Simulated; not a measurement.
# CeSn2Cr2Sb, PBE: a self-consistent calculation at fixed positions

Program: an electronic-structure code (development build), plane waves with its own PAW datasets. The cell is a known structure type with other elements put in, then strained and with its atoms displaced. It was generated, and needn't be a real material.

## Input

Lengths are in Å, energies in eV and positions fractional. Keys for the starting density, mixing and convergence are left out.

```yaml
crystal:
  lattice:
    - [4.564437, -0.027387, -0.099902]
    - [-0.027387, 4.612347, 0.130783]
    - [-0.131585, 0.17226, 5.937799]
  atoms:
    - { symbol: Ce, position: [0.986306, 0.99793, 0.994043], spin: 1.0 }
    - { symbol: Sn, position: [0.492686, 0.50695, 0.213576] }
    - { symbol: Sn, position: [0.495963, 0.505509, 0.772299] }
    - { symbol: Cr, position: [0.006472, 0.495867, 0.502403], spin: -3.0 }
    - { symbol: Cr, position: [0.505734, 0.000948, 0.502751], spin: 3.0 }
    - { symbol: Sb, position: [0.998923, 0.99228, 0.504927] }
kpoints:
  mp_grid: { grid: [4, 4, 3], shift: [0.5, 0.0, 0.5] }
magnetization:
  spin_polarized: true
scf:
  occupations: { method: gaussian, width: 0.0619 }
hamiltonian:
  pseudopotentials: { kind: paw }
  xc: pbe
basis:
  ecutwfc: 420
```

## Result

- Free energy: -31861.4680 eV per cell, -5310.2447 eV per atom (its zero depends on the PAW datasets)
- Energy extrapolated to zero smearing: -31861.4593 eV per cell
- Valence electrons: 83
- k-points at the start of the run: 24
- Spin: collinear
- Total spin moment of the cell: about 1.1 μB

Electrons near each atom are the smooth valence density's integral over a sphere (radii in Å: Ce 1.40, Sn 1.40, Cr 1.40, Sb 1.40). The spheres may overlap, only waves up to 11 Å⁻¹ are summed, and the values aren't ionic charges. The spin moments are the program's own, from other spheres that don't overlap.

| Atom | Electrons | Spin moment, μB |
|---|---|---|
| Ce 1 | 9.37 | 0.72 |
| Sn 2 | 12.41 | 0.00 |
| Sn 3 | 12.45 | 0.00 |
| Cr 4 | 13.73 | -1.82 |
| Cr 5 | 13.77 | 1.99 |
| Sb 6 | 14.00 | 0.00 |

Long-wave Fourier components of the smooth valence density, as its integral over the cell times exp(-iG·r), in electrons:

| h k l | d, Å | Re | Im |
|---|---|---|---|
| 0 0 1 | 5.926 | -24.3 | 1.35 |
| 0 1 0 | 4.606 | -2.21 | 1.14 |
| 1 0 0 | 4.561 | -2.24 | -0.08 |
| 0 1 1 | 3.742 | -7.68 | 0.50 |
| 1 0 -1 | 3.693 | -7.56 | 0.01 |
| 1 0 1 | 3.541 | -7.94 | 0.71 |
| 0 1 -1 | 3.541 | -7.78 | -0.35 |
| 1 -1 0 | 3.257 | 12.2 | 2.27 |
| 1 1 0 | 3.225 | 12.0 | 1.55 |
| 0 0 2 | 2.963 | 16.8 | -2.17 |
| 1 -1 -1 | 2.945 | 17.0 | -0.29 |
| 1 1 1 | 2.844 | 16.7 | -0.35 |
| 1 1 -1 | 2.822 | 16.4 | -0.85 |
| 1 -1 1 | 2.772 | 16.3 | 0.23 |

A later search on this cell and these settings reached a state 2.1 meV per atom lower, so the state above isn't the ground state. An open f shell has many self-consistent states, and a run often ends in a higher one.
